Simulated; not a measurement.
# Si2Ba2Zn2, PBE: a self-consistent calculation at fixed positions

Program: an electronic-structure code (development build), plane waves with its own PAW datasets. The cell is a known structure type with other elements put in, at an estimated volume. It was generated, and needn't be a real material.

## Input

Lengths are in Å, energies in eV and positions fractional. Keys for the starting density, mixing and convergence are left out.

```yaml
crystal:
  lattice:
    - [4.460112, 0.0, 0.0]
    - [-2.230056, 3.862575, 0.0]
    - [0.0, 0.0, 9.661742]
  atoms:
    - { symbol: Si, position: [0.3333, 0.6667, 0.25] }
    - { symbol: Si, position: [0.6666, 0.3333, 0.75] }
    - { symbol: Ba, position: [0.0, 0.0, 0.0] }
    - { symbol: Ba, position: [0.0, 0.0, 0.5] }
    - { symbol: Zn, position: [0.3333, 0.6667, 0.75] }
    - { symbol: Zn, position: [0.6666, 0.3333, 0.25] }
kpoints:
  mp_grid: { grid: [5, 5, 2], shift: [0.0, 0.0, 0.5] }
magnetization:
  spin_polarized: false
scf:
  occupations: { method: fermi_dirac }
  lower_state_search: "off"
hamiltonian:
  pseudopotentials: { kind: paw }
  xc: pbe
basis:
  ecutwfc: 420
```

## Result

- Free energy: -19811.0669 eV per cell, -3301.8445 eV per atom (its zero depends on the PAW datasets)
- Energy extrapolated to zero smearing: -19811.0327 eV per cell
- Valence electrons: 52
- k-points at the start of the run: 9
- Spin: not polarised

Electrons near each atom are the smooth valence density's integral over a sphere (radii in Å: Si 1.40, Ba 1.40, Zn 1.40). The spheres may overlap, only waves up to 11 Å⁻¹ are summed, and the values aren't ionic charges.

| Atom | Electrons |
|---|---|
| Si 1 | 3.19 |
| Si 2 | 3.19 |
| Ba 3 | 7.35 |
| Ba 4 | 7.35 |
| Zn 5 | 11.25 |
| Zn 6 | 11.25 |

Long-wave Fourier components of the smooth valence density, as its integral over the cell times exp(-iG·r), in electrons:

| h k l | d, Å | Re | Im |
|---|---|---|---|
| 0 0 2 | 4.831 | -13.2 | 0.00 |
| 0 1 0 | 3.863 | -1.48 | 0.00 |
| 1 0 0 | 3.863 | -1.48 | 0.00 |
| 1 -1 0 | 3.863 | -1.48 | 0.00 |
| 0 1 1 | 3.587 | -13.0 | 0.00 |
| 0 1 -1 | 3.587 | 13.0 | 0.00 |
| 1 0 1 | 3.587 | 13.0 | 0.00 |
| 1 0 -1 | 3.587 | -13.0 | 0.00 |
| 1 -1 1 | 3.587 | -13.0 | 0.00 |
| 1 -1 -1 | 3.587 | 13.0 | 0.00 |
| 0 1 2 | 3.017 | 16.5 | 0.00 |
| 0 1 -2 | 3.017 | 16.5 | 0.00 |
| 1 0 2 | 3.017 | 16.5 | 0.00 |
| 1 0 -2 | 3.017 | 16.5 | 0.00 |

This state isn't known to be the ground state.
